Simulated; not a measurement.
# Nb2Au2F12, PBE: a self-consistent calculation at fixed positions

Program: an electronic-structure code (development build), plane waves with its own PAW datasets. The cell is a known structure type with other elements put in, at an estimated volume. It was generated, and needn't be a real material.

## Input

Lengths are in Å, energies in eV and positions fractional. Keys for the starting density, mixing and convergence are left out.

```yaml
crystal:
  lattice:
    - [0.0, 5.62854703, 0.0]
    - [11.25709406, 0.0, 0.0]
    - [2.81427352, 2.81427352, -4.29389837]
  atoms:
    - { symbol: Nb, position: [0.0, 0.0, 0.0], spin: 1.0 }
    - { symbol: Nb, position: [0.0, 0.5, 0.0], spin: 1.0 }
    - { symbol: Au, position: [0.5, 0.25, 0.0], spin: 0.0 }
    - { symbol: Au, position: [0.5, 0.75, 0.0], spin: 0.0 }
    - { symbol: F, position: [0.244, 0.122, 0.0], spin: 0.0 }
    - { symbol: F, position: [0.244, 0.622, 0.0], spin: 0.0 }
    - { symbol: F, position: [0.244, 0.378, 0.0], spin: 0.0 }
    - { symbol: F, position: [0.244, 0.878, 0.0], spin: 0.0 }
    - { symbol: F, position: [0.756, 0.378, 0.0], spin: 0.0 }
    - { symbol: F, position: [0.756, 0.878, 0.0], spin: 0.0 }
    - { symbol: F, position: [0.756, 0.122, 0.0], spin: 0.0 }
    - { symbol: F, position: [0.756, 0.622, 0.0], spin: 0.0 }
    - { symbol: F, position: [0.216, 0.108, 0.568], spin: 0.0 }
    - { symbol: F, position: [0.216, 0.608, 0.568], spin: 0.0 }
    - { symbol: F, position: [0.784, 0.392, 0.432], spin: 0.0 }
    - { symbol: F, position: [0.784, 0.892, 0.432], spin: 0.0 }
kpoints:
  mp_grid: { grid: [4, 2, 4], shift: [0.0, 0.0, 0.5] }
magnetization:
  spin_polarized: true
  magnetic_field: -39.58
scf:
  occupations: { method: fermi_dirac }
hamiltonian:
  pseudopotentials: { kind: paw }
  xc: pbe
basis:
  ecutwfc: 420
```

## Result

- Free energy: -45104.0557 eV per cell, -2819.0035 eV per atom (its zero depends on the PAW datasets)
- Energy extrapolated to zero smearing: -45103.9678 eV per cell
- Valence electrons: 148
- k-points at the start of the run: 16 (the crystal's symmetry wasn't imposed)
- Spin: collinear
- Total spin moment of the cell: about -0.3 μB

Electrons near each atom are the smooth valence density's integral over a sphere (radii in Å: Nb 1.40, Au 1.40, F 0.96). The spheres may overlap, only waves up to 11 Å⁻¹ are summed, and the values aren't ionic charges. The spin moments are the program's own, from other spheres that don't overlap.

| Atom | Electrons | Spin moment, μB |
|---|---|---|
| Nb 1 | 12.37 | -0.06 |
| Nb 2 | 12.37 | -0.06 |
| Au 3 | 18.09 | 0.00 |
| Au 4 | 18.09 | 0.00 |
| F 5 | 6.78 | 0.00 |
| F 6 | 6.78 | 0.00 |
| F 7 | 6.78 | 0.00 |
| F 8 | 6.78 | 0.00 |
| F 9 | 6.78 | 0.00 |
| F 10 | 6.78 | 0.00 |
| F 11 | 6.78 | 0.00 |
| F 12 | 6.78 | 0.00 |
| F 13 | 6.76 | 0.00 |
| F 14 | 6.76 | 0.00 |
| F 15 | 6.76 | 0.00 |
| F 16 | 6.76 | 0.00 |

Long-wave Fourier components of the smooth valence density, as its integral over the cell times exp(-iG·r), in electrons:

| h k l | d, Å | Re | Im |
|---|---|---|---|
| 0 2 1 | 4.707 | -4.75 | 0.00 |
| 1 0 1 | 4.707 | -4.75 | 0.00 |
| 0 2 0 | 4.707 | -4.75 | 0.00 |
| 1 0 0 | 4.707 | -4.75 | 0.00 |
| 0 0 1 | 4.294 | 74.0 | 0.00 |
| 1 2 1 | 3.980 | 69.7 | 0.00 |
| 1 -2 0 | 3.980 | 69.7 | 0.00 |
| 1 2 2 | 2.919 | 16.2 | 0.00 |
| 1 -2 1 | 2.919 | 16.2 | 0.00 |
| 1 -2 -1 | 2.919 | 16.2 | 0.00 |
| 1 2 0 | 2.919 | 16.2 | 0.00 |
| 0 4 1 | 2.814 | 13.7 | 0.00 |
| 2 0 1 | 2.814 | 13.7 | 0.00 |
| 0 2 2 | 2.552 | -19.3 | 0.00 |

This state isn't known to be the ground state.
